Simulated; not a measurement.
# O6K4C2, r2SCAN: a self-consistent calculation at fixed positions

Program: an electronic-structure code (development build), plane waves with its own PAW datasets. The cell is disordered. It was generated, and needn't be a real material.

## Input

Lengths are in Å, energies in eV and positions fractional. Keys for the starting density, mixing and convergence are left out.

```yaml
crystal:
  lattice:
    - [6.134553, 0.27958, 0.56088]
    - [0.044225, 5.62636, -0.161958]
    - [-0.66744, 0.242949, 6.401763]
  atoms:
    - { symbol: O, position: [0.101743, 0.953498, 0.833615] }
    - { symbol: O, position: [0.020053, 0.278464, 0.17986] }
    - { symbol: K, position: [0.487175, 0.191419, 0.145683] }
    - { symbol: K, position: [0.251482, 0.707859, 0.34861] }
    - { symbol: O, position: [0.175952, 0.151174, 0.451464] }
    - { symbol: O, position: [0.228057, 0.589006, 0.7492] }
    - { symbol: O, position: [0.505535, 0.434163, 0.805614] }
    - { symbol: O, position: [0.664361, 0.833337, 0.392246] }
    - { symbol: K, position: [0.798168, 0.68264, 0.01601] }
    - { symbol: K, position: [0.820994, 0.4031, 0.535748] }
    - { symbol: C, position: [0.15208, 0.28013, 0.81935] }
    - { symbol: C, position: [0.393484, 0.31336, 0.565583] }
kpoints:
  mp_grid: { grid: [3, 3, 3], shift: [0.5, 0.5, 0.0] }
magnetization:
  spin_polarized: false
scf:
  occupations: { method: fermi_dirac }
  lower_state_search: "off"
hamiltonian:
  pseudopotentials: { kind: paw }
  xc: r2scan
basis:
  ecutwfc: 500
```

## Result

- Free energy: -10061.8723 eV per cell, -838.4894 eV per atom (its zero depends on the PAW datasets)
- Energy extrapolated to zero smearing: -10061.6845 eV per cell
- Valence electrons: 80
- k-points at the start of the run: 14
- Spin: not polarised

Electrons near each atom are the smooth valence density's integral over a sphere (radii in Å: O 0.95, K 1.40, C 1.06). The spheres may overlap, only waves up to 11 Å⁻¹ are summed, and the values aren't ionic charges.

| Atom | Electrons |
|---|---|
| O 1 | 5.30 |
| O 2 | 5.32 |
| K 3 | 7.87 |
| K 4 | 7.87 |
| O 5 | 5.37 |
| O 6 | 5.31 |
| O 7 | 5.42 |
| O 8 | 5.39 |
| K 9 | 7.85 |
| K 10 | 7.90 |
| C 11 | 2.99 |
| C 12 | 3.13 |

Long-wave Fourier components of the smooth valence density, as its integral over the cell times exp(-iG·r), in electrons:

| h k l | d, Å | Re | Im |
|---|---|---|---|
| 0 0 1 | 6.440 | -4.25 | -1.52 |
| 1 0 0 | 6.158 | 2.17 | -8.51 |
| 0 1 0 | 5.622 | -9.34 | -6.33 |
| 1 0 -1 | 4.476 | -4.31 | 1.62 |
| 1 0 1 | 4.426 | 5.66 | 5.54 |
| 1 1 0 | 4.261 | -2.66 | -3.03 |
| 0 1 1 | 4.254 | 1.27 | -6.94 |
| 0 1 -1 | 4.217 | 1.16 | 10.0 |
| 1 -1 0 | 4.051 | 7.56 | -4.45 |
| 1 1 -1 | 3.555 | 0.98 | -4.84 |
| 1 1 1 | 3.551 | -6.10 | 17.8 |
| 1 -1 -1 | 3.451 | 1.79 | -14.0 |
| 1 -1 1 | 3.408 | 11.0 | 0.62 |
| 0 0 2 | 3.220 | -1.19 | 7.10 |

This state isn't known to be the ground state.
